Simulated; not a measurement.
# Ag3Ge3Er3, PBE: a self-consistent calculation at fixed positions

Program: an electronic-structure code (development build), plane waves with its own PAW datasets. The cell is a slab in vacuum. It was generated, and needn't be a real material.

## Input

Lengths are in Å, energies in eV and positions fractional. Keys for the starting density, mixing and convergence are left out.

```yaml
crystal:
  lattice:
    - [7.209112, 0.0, 0.0]
    - [0.032883, -4.252196, 0.0]
    - [0.0, 0.0, 18.112634]
  atoms:
    - { symbol: Ag, position: [0.156711, 0.425187, 0.0279] }
    - { symbol: Ag, position: [0.672334, 0.49926, 0.21634] }
    - { symbol: Ag, position: [0.334271, 0.429201, 0.32554] }
    - { symbol: Ge, position: [0.575248, 0.980137, 0.300241] }
    - { symbol: Ge, position: [0.597612, 0.558356, 0.060516] }
    - { symbol: Ge, position: [0.048888, 0.588751, 0.193552] }
    - { symbol: Er, position: [0.331785, 0.966924, 0.152217] }
    - { symbol: Er, position: [0.874921, 0.002645, 0.092] }
    - { symbol: Er, position: [0.988476, 0.990301, 0.303028] }
kpoints:
  mp_grid: { grid: [3, 4, 1], shift: [0.0, 0.0, 0.0] }
magnetization:
  spin_polarized: false
scf:
  occupations: { method: fermi_dirac }
  lower_state_search: "off"
hamiltonian:
  pseudopotentials: { kind: paw }
  xc: pbe
basis:
  ecutwfc: 420
```

## Result

- Free energy: -71914.4574 eV per cell, -7990.4953 eV per atom (its zero depends on the PAW datasets)
- Energy extrapolated to zero smearing: -71913.5848 eV per cell
- Valence electrons: 165
- k-points at the start of the run: 7
- Spin: not polarised

Electrons near each atom are the smooth valence density's integral over a sphere (radii in Å: Ag 1.40, Ge 1.40, Er 1.40). The spheres may overlap, only waves up to 11 Å⁻¹ are summed, and the values aren't ionic charges.

| Atom | Electrons |
|---|---|
| Ag 1 | 17.93 |
| Ag 2 | 18.06 |
| Ag 3 | 17.96 |
| Ge 4 | 12.80 |
| Ge 5 | 12.68 |
| Ge 6 | 13.03 |
| Er 7 | 19.96 |
| Er 8 | 19.98 |
| Er 9 | 19.99 |

Long-wave Fourier components of the smooth valence density, as its integral over the cell times exp(-iG·r), in electrons:

| h k l | d, Å | Re | Im |
|---|---|---|---|
| 0 0 1 | 18.113 | 50.8 | -120 |
| 0 0 2 | 9.056 | -36.2 | -34.7 |
| 1 0 0 | 7.209 | 6.95 | -6.65 |
| 1 0 1 | 6.698 | 8.25 | -0.10 |
| 1 0 -1 | 6.698 | 10.8 | 1.83 |
| 0 0 3 | 6.037 | 20.2 | -4.03 |
| 1 0 2 | 5.640 | 14.8 | -10.8 |
| 1 0 -2 | 5.640 | -1.20 | 1.25 |
| 1 0 3 | 4.629 | -0.37 | -12.6 |
| 1 0 -3 | 4.629 | 6.58 | -5.07 |
| 0 0 4 | 4.528 | 1.67 | -43.6 |
| 0 1 0 | 4.252 | -0.17 | 2.33 |
| 0 1 1 | 4.140 | -3.19 | -4.63 |
| 0 1 -1 | 4.140 | -13.5 | 10.8 |

This state isn't known to be the ground state.
